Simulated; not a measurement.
# Fe2GdB2, PBE: a self-consistent calculation at fixed positions

Program: an electronic-structure code (development build), plane waves with its own PAW datasets. The cell is a known structure type with other elements put in, then strained and with its atoms displaced. It was generated, and needn't be a real material.

## Input

Lengths are in Å, energies in eV and positions fractional. Keys for the starting density, mixing and convergence are left out.

```yaml
crystal:
  lattice:
    - [0.018936, 3.637735, 0.00898]
    - [3.641202, 0.018936, -0.029472]
    - [1.869776, 1.816236, -4.863011]
  atoms:
    - { symbol: Fe, position: [0.730733, 0.214697, 0.493833] }
    - { symbol: Fe, position: [0.242634, 0.702382, 0.525264] }
    - { symbol: Gd, position: [0.018997, 0.018366, 0.986583] }
    - { symbol: B, position: [0.418261, 0.385808, 0.215254] }
    - { symbol: B, position: [0.632023, 0.64983, 0.759479] }
kpoints:
  mp_grid: { grid: [5, 5, 4], shift: [0.0, 0.0, 0.5] }
magnetization:
  spin_polarized: false
scf:
  occupations: { method: fermi_dirac }
  lower_state_search: "off"
hamiltonian:
  pseudopotentials: { kind: paw }
  xc: pbe
basis:
  ecutwfc: 420
```

## Result

- Free energy: -18598.6852 eV per cell, -3719.7370 eV per atom (its zero depends on the PAW datasets)
- Energy extrapolated to zero smearing: -18598.2390 eV per cell
- Valence electrons: 56
- k-points at the start of the run: 50
- Spin: not polarised

Electrons near each atom are the smooth valence density's integral over a sphere (radii in Å: Fe 1.40, Gd 1.40, B 1.15). The spheres may overlap, only waves up to 11 Å⁻¹ are summed, and the values aren't ionic charges.

| Atom | Electrons |
|---|---|
| Fe 1 | 16.02 |
| Fe 2 | 15.97 |
| Gd 3 | 15.97 |
| B 4 | 2.63 |
| B 5 | 2.82 |

Long-wave Fourier components of the smooth valence density, as its integral over the cell times exp(-iG·r), in electrons:

| h k l | d, Å | Re | Im |
|---|---|---|---|
| 0 0 1 | 4.852 | -12.9 | 2.93 |
| 0 1 1 | 3.427 | 7.49 | -0.57 |
| 1 0 0 | 3.412 | 8.12 | -1.05 |
| 1 0 1 | 3.401 | 12.6 | -0.14 |
| 0 1 0 | 3.391 | 8.44 | -1.33 |
| 1 1 1 | 2.587 | -8.83 | -7.63 |
| 1 -1 0 | 2.560 | -9.26 | 3.51 |
| 0 1 2 | 2.438 | 12.5 | 0.91 |
| 0 0 2 | 2.426 | 25.8 | -1.21 |
| 1 0 -1 | 2.423 | 7.99 | -2.11 |
| 1 0 2 | 2.411 | 4.85 | 0.55 |
| 0 1 -1 | 2.399 | 11.9 | -1.04 |
| 1 1 2 | 2.290 | 26.3 | 3.61 |
| 1 -1 -1 | 2.278 | 26.9 | -2.96 |

This state isn't known to be the ground state.
